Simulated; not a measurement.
# Pr4Sn2Zn10, PBE: a self-consistent calculation at fixed positions

Program: an electronic-structure code (development build), plane waves with its own PAW datasets. The cell is strained, with displaced atoms. It was generated, and needn't be a real material.

## Input

Lengths are in Å, energies in eV and positions fractional. Keys for the starting density, mixing and convergence are left out.

```yaml
crystal:
  lattice:
    - [4.490641, 0.051935, -0.033896]
    - [2.149216, -8.461673, 0.07892]
    - [0.068726, 0.105043, -9.055212]
  atoms:
    - { symbol: Pr, position: [0.832481, 0.436706, 0.726895] }
    - { symbol: Pr, position: [0.220731, 0.583047, 0.269165] }
    - { symbol: Pr, position: [0.021659, 0.9865, 0.999201] }
    - { symbol: Pr, position: [0.978897, 0.042644, 0.516829] }
    - { symbol: Sn, position: [0.502741, 0.10197, 0.735422] }
    - { symbol: Sn, position: [0.526922, 0.858075, 0.271134] }
    - { symbol: Zn, position: [0.160419, 0.667944, 0.892809] }
    - { symbol: Zn, position: [0.839728, 0.360435, 0.413765] }
    - { symbol: Zn, position: [0.840335, 0.392161, 0.109249] }
    - { symbol: Zn, position: [0.185452, 0.598313, 0.640833] }
    - { symbol: Zn, position: [0.38837, 0.302386, 0.987004] }
    - { symbol: Zn, position: [0.628063, 0.712447, 0.448914] }
    - { symbol: Zn, position: [0.612055, 0.706546, 0.027082] }
    - { symbol: Zn, position: [0.333868, 0.306282, 0.52097] }
    - { symbol: Zn, position: [0.557054, 0.805888, 0.756285] }
    - { symbol: Zn, position: [0.467818, 0.212321, 0.231981] }
kpoints:
  mp_grid: { grid: [4, 2, 2], shift: [0.0, 0.5, 0.0] }
magnetization:
  spin_polarized: false
scf:
  occupations: { method: gaussian, width: 0.1032 }
  lower_state_search: "off"
hamiltonian:
  pseudopotentials: { kind: paw }
  xc: pbe
basis:
  ecutwfc: 420
```

## Result

- Free energy: -72975.5114 eV per cell, -4560.9695 eV per atom (its zero depends on the PAW datasets)
- Energy extrapolated to zero smearing: -72975.2933 eV per cell
- Valence electrons: 200
- k-points at the start of the run: 8
- Spin: not polarised

Electrons near each atom are the smooth valence density's integral over a sphere (radii in Å: Pr 1.40, Sn 1.40, Zn 1.40). The spheres may overlap, only waves up to 11 Å⁻¹ are summed, and the values aren't ionic charges.

| Atom | Electrons |
|---|---|
| Pr 1 | 10.50 |
| Pr 2 | 10.44 |
| Pr 3 | 10.35 |
| Pr 4 | 10.44 |
| Sn 5 | 12.49 |
| Sn 6 | 12.73 |
| Zn 7 | 11.42 |
| Zn 8 | 11.40 |
| Zn 9 | 11.24 |
| Zn 10 | 11.47 |
| Zn 11 | 11.28 |
| Zn 12 | 11.75 |
| Zn 13 | 11.42 |
| Zn 14 | 11.50 |
| Zn 15 | 11.26 |
| Zn 16 | 11.18 |

Long-wave Fourier components of the smooth valence density, as its integral over the cell times exp(-iG·r), in electrons:

| h k l | d, Å | Re | Im |
|---|---|---|---|
| 0 0 1 | 9.053 | -2.99 | 1.12 |
| 0 1 0 | 8.484 | -17.4 | 2.36 |
| 0 1 -1 | 6.262 | 8.86 | 4.50 |
| 0 1 1 | 6.122 | -4.95 | 10.8 |
| 0 0 2 | 4.526 | 3.78 | -2.15 |
| 1 0 0 | 4.365 | -25.0 | 0.29 |
| 1 1 0 | 4.316 | -17.2 | -2.39 |
| 0 2 0 | 4.242 | -24.7 | 2.40 |
| 0 1 -2 | 4.032 | 8.34 | -13.1 |
| 1 0 1 | 3.963 | 5.96 | 3.45 |
| 0 1 2 | 3.957 | -19.4 | -5.35 |
| 1 1 1 | 3.909 | -6.01 | 1.87 |
| 1 0 -1 | 3.901 | -10.3 | -8.07 |
| 1 1 -1 | 3.883 | 16.1 | 5.45 |

This state isn't known to be the ground state.
